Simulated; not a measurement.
# Co15N8, PBE: a self-consistent calculation at fixed positions

Program: an electronic-structure code (development build), plane waves with its own PAW datasets. The cell is a crystal's, with a point defect. It was generated, and needn't be a real material.

## Input

Lengths are in Å, energies in eV and positions fractional. Keys for the starting density, mixing and convergence are left out.

```yaml
crystal:
  lattice:
    - [2.738524, -0.000998, -4.145141]
    - [-0.073507, 9.013463, -0.046166]
    - [2.804086, -0.044545, 4.188205]
  atoms:
    - { symbol: Co, position: [0.349534, 0.159012, 0.632128] }
    - { symbol: Co, position: [0.3515, 0.657669, 0.604136] }
    - { symbol: Co, position: [0.852398, 0.146784, 0.156409] }
    - { symbol: Co, position: [0.8854, 0.669772, 0.122261] }
    - { symbol: Co, position: [0.388225, 0.07747, 0.120349] }
    - { symbol: Co, position: [0.366967, 0.584085, 0.129148] }
    - { symbol: Co, position: [0.863115, 0.092695, 0.618873] }
    - { symbol: Co, position: [0.860916, 0.589931, 0.603681] }
    - { symbol: Co, position: [0.11842, 0.327909, 0.849654] }
    - { symbol: Co, position: [0.634302, 0.337616, 0.357759] }
    - { symbol: Co, position: [0.648316, 0.824247, 0.387224] }
    - { symbol: Co, position: [0.13278, 0.401861, 0.36134] }
    - { symbol: Co, position: [0.128299, 0.917384, 0.39695] }
    - { symbol: Co, position: [0.603755, 0.394595, 0.889934] }
    - { symbol: Co, position: [0.61068, 0.923195, 0.844027] }
    - { symbol: "N", position: [0.981332, 0.99637, 0.009194] }
    - { symbol: "N", position: [0.003375, 0.495102, 0.992214] }
    - { symbol: "N", position: [0.489204, 0.006554, 0.506532] }
    - { symbol: "N", position: [0.511595, 0.491311, 0.526628] }
    - { symbol: "N", position: [0.002364, 0.254023, 0.504537] }
    - { symbol: "N", position: [0.997464, 0.738303, 0.488064] }
    - { symbol: "N", position: [0.480126, 0.258924, 0.995374] }
    - { symbol: "N", position: [0.490376, 0.742402, 0.991882] }
kpoints:
  mp_grid: { grid: [4, 2, 4], shift: [0.5, 0.5, 0.5] }
magnetization:
  spin_polarized: false
scf:
  occupations: { method: fermi_dirac }
  lower_state_search: "off"
hamiltonian:
  pseudopotentials: { kind: paw }
  xc: pbe
basis:
  ecutwfc: 420
```

## Result

- Free energy: -79958.6871 eV per cell, -3476.4647 eV per atom (its zero depends on the PAW datasets)
- Energy extrapolated to zero smearing: -79958.3585 eV per cell
- Valence electrons: 295
- k-points at the start of the run: 16
- Spin: not polarised

Electrons near each atom are the smooth valence density's integral over a sphere (radii in Å: Co 1.39, N 1.02). The spheres may overlap, only waves up to 11 Å⁻¹ are summed, and the values aren't ionic charges.

| Atom | Electrons |
|---|---|
| Co 1 | 18.23 |
| Co 2 | 17.91 |
| Co 3 | 17.93 |
| Co 4 | 17.71 |
| Co 5 | 17.45 |
| Co 6 | 17.73 |
| Co 7 | 17.77 |
| Co 8 | 17.95 |
| Co 9 | 18.35 |
| Co 10 | 18.06 |
| Co 11 | 17.59 |
| Co 12 | 17.88 |
| Co 13 | 17.69 |
| Co 14 | 18.28 |
| Co 15 | 17.89 |
| N 16 | 5.03 |
| N 17 | 5.13 |
| N 18 | 5.36 |
| N 19 | 5.22 |
| N 20 | 5.55 |
| N 21 | 5.42 |
| N 22 | 5.66 |
| N 23 | 4.96 |

Long-wave Fourier components of the smooth valence density, as its integral over the cell times exp(-iG·r), in electrons:

| h k l | d, Å | Re | Im |
|---|---|---|---|
| 0 1 0 | 9.012 | -5.33 | -16.5 |
| 0 0 1 | 4.648 | -18.0 | -11.2 |
| 1 0 0 | 4.582 | -10.1 | 9.04 |
| 0 2 0 | 4.506 | 4.51 | -15.0 |
| 1 0 -1 | 4.166 | -14.1 | 13.9 |
| 0 1 -1 | 4.163 | -15.5 | -11.2 |
| 0 1 1 | 4.099 | 3.73 | -11.7 |
| 1 -1 0 | 4.097 | 3.14 | 12.9 |
| 1 1 0 | 4.071 | -13.0 | 3.61 |
| 1 1 -1 | 3.796 | -13.5 | 22.0 |
| 1 -1 -1 | 3.767 | 7.47 | 1.15 |
| 0 2 -1 | 3.267 | 2.51 | -7.21 |
| 1 -2 0 | 3.225 | 4.69 | 3.49 |
| 0 2 1 | 3.204 | 10.0 | -1.23 |

This state isn't known to be the ground state.
